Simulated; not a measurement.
# Na6Mo2O6N2, PBE: a self-consistent calculation at fixed positions

Program: an electronic-structure code (development build), plane waves with its own PAW datasets. The cell is strained, with displaced atoms. It was generated, and needn't be a real material.

## Input

Lengths are in Å, energies in eV and positions fractional. Keys for the starting density, mixing and convergence are left out.

```yaml
crystal:
  lattice:
    - [7.133697, -0.056248, 0.016154]
    - [-0.048513, 6.145312, -0.012055]
    - [0.01257, -0.010876, 5.604216]
  atoms:
    - { symbol: Na, position: [0.245829, 0.329944, 0.98905] }
    - { symbol: Na, position: [0.258761, 0.674052, 0.480453] }
    - { symbol: Na, position: [0.760494, 0.318645, 0.982861] }
    - { symbol: Na, position: [0.741597, 0.6704, 0.48475] }
    - { symbol: Mo, position: [0.003957, 0.827972, 0.996186] }
    - { symbol: Mo, position: [0.501091, 0.17667, 0.495583] }
    - { symbol: O, position: [0.209733, 0.695875, 0.896285] }
    - { symbol: O, position: [0.298149, 0.308112, 0.395347] }
    - { symbol: O, position: [0.789056, 0.690642, 0.89919] }
    - { symbol: O, position: [0.70963, 0.305191, 0.395267] }
    - { symbol: Na, position: [0.498693, 0.832453, 0.979711] }
    - { symbol: Na, position: [0.003189, 0.157269, 0.483675] }
    - { symbol: "N", position: [0.497968, 0.173698, 0.82355] }
    - { symbol: "N", position: [0.00114, 0.827188, 0.318513] }
    - { symbol: O, position: [0.003199, 0.098081, 0.89248] }
    - { symbol: O, position: [0.497507, 0.89444, 0.39955] }
kpoints:
  mp_grid: { grid: [3, 3, 3], shift: [0.0, 0.0, 0.5] }
magnetization:
  spin_polarized: false
scf:
  occupations: { method: fermi_dirac }
  lower_state_search: "off"
hamiltonian:
  pseudopotentials: { kind: paw }
  xc: pbe
basis:
  ecutwfc: 420
```

## Result

- Free energy: -23012.8913 eV per cell, -1438.3057 eV per atom (its zero depends on the PAW datasets)
- Energy extrapolated to zero smearing: -23012.8913 eV per cell
- Valence electrons: 128
- k-points at the start of the run: 14
- Spin: not polarised

Electrons near each atom are the smooth valence density's integral over a sphere (radii in Å: Na 1.40, Mo 1.40, O 0.95, N 1.02). The spheres may overlap, only waves up to 11 Å⁻¹ are summed, and the values aren't ionic charges.

| Atom | Electrons |
|---|---|
| Na 1 | 8.47 |
| Na 2 | 8.49 |
| Na 3 | 8.47 |
| Na 4 | 8.46 |
| Mo 5 | 14.32 |
| Mo 6 | 14.30 |
| O 7 | 5.77 |
| O 8 | 5.78 |
| O 9 | 5.73 |
| O 10 | 5.78 |
| Na 11 | 8.45 |
| Na 12 | 8.45 |
| N 13 | 4.88 |
| N 14 | 4.93 |
| O 15 | 5.79 |
| O 16 | 5.74 |

Long-wave Fourier components of the smooth valence density, as its integral over the cell times exp(-iG·r), in electrons:

| h k l | d, Å | Re | Im |
|---|---|---|---|
| 1 0 0 | 7.133 | -0.49 | -0.67 |
| 0 1 0 | 6.145 | 9.98 | 0.21 |
| 0 0 1 | 5.604 | 0.11 | -0.17 |
| 1 -1 0 | 4.692 | 0.40 | -11.2 |
| 1 1 0 | 4.620 | 1.67 | 10.7 |
| 1 0 1 | 4.416 | 15.4 | 0.54 |
| 1 0 -1 | 4.397 | 16.1 | -1.13 |
| 0 1 -1 | 4.149 | 0.58 | 10.5 |
| 0 1 1 | 4.133 | -0.37 | 11.4 |
| 1 -1 1 | 3.608 | 2.99 | 0.10 |
| 1 -1 -1 | 3.587 | 3.20 | 0.74 |
| 2 0 0 | 3.567 | 4.02 | 0.23 |
| 1 1 -1 | 3.565 | 2.83 | 0.53 |
| 1 1 1 | 3.565 | 4.21 | -0.07 |

This state isn't known to be the ground state.
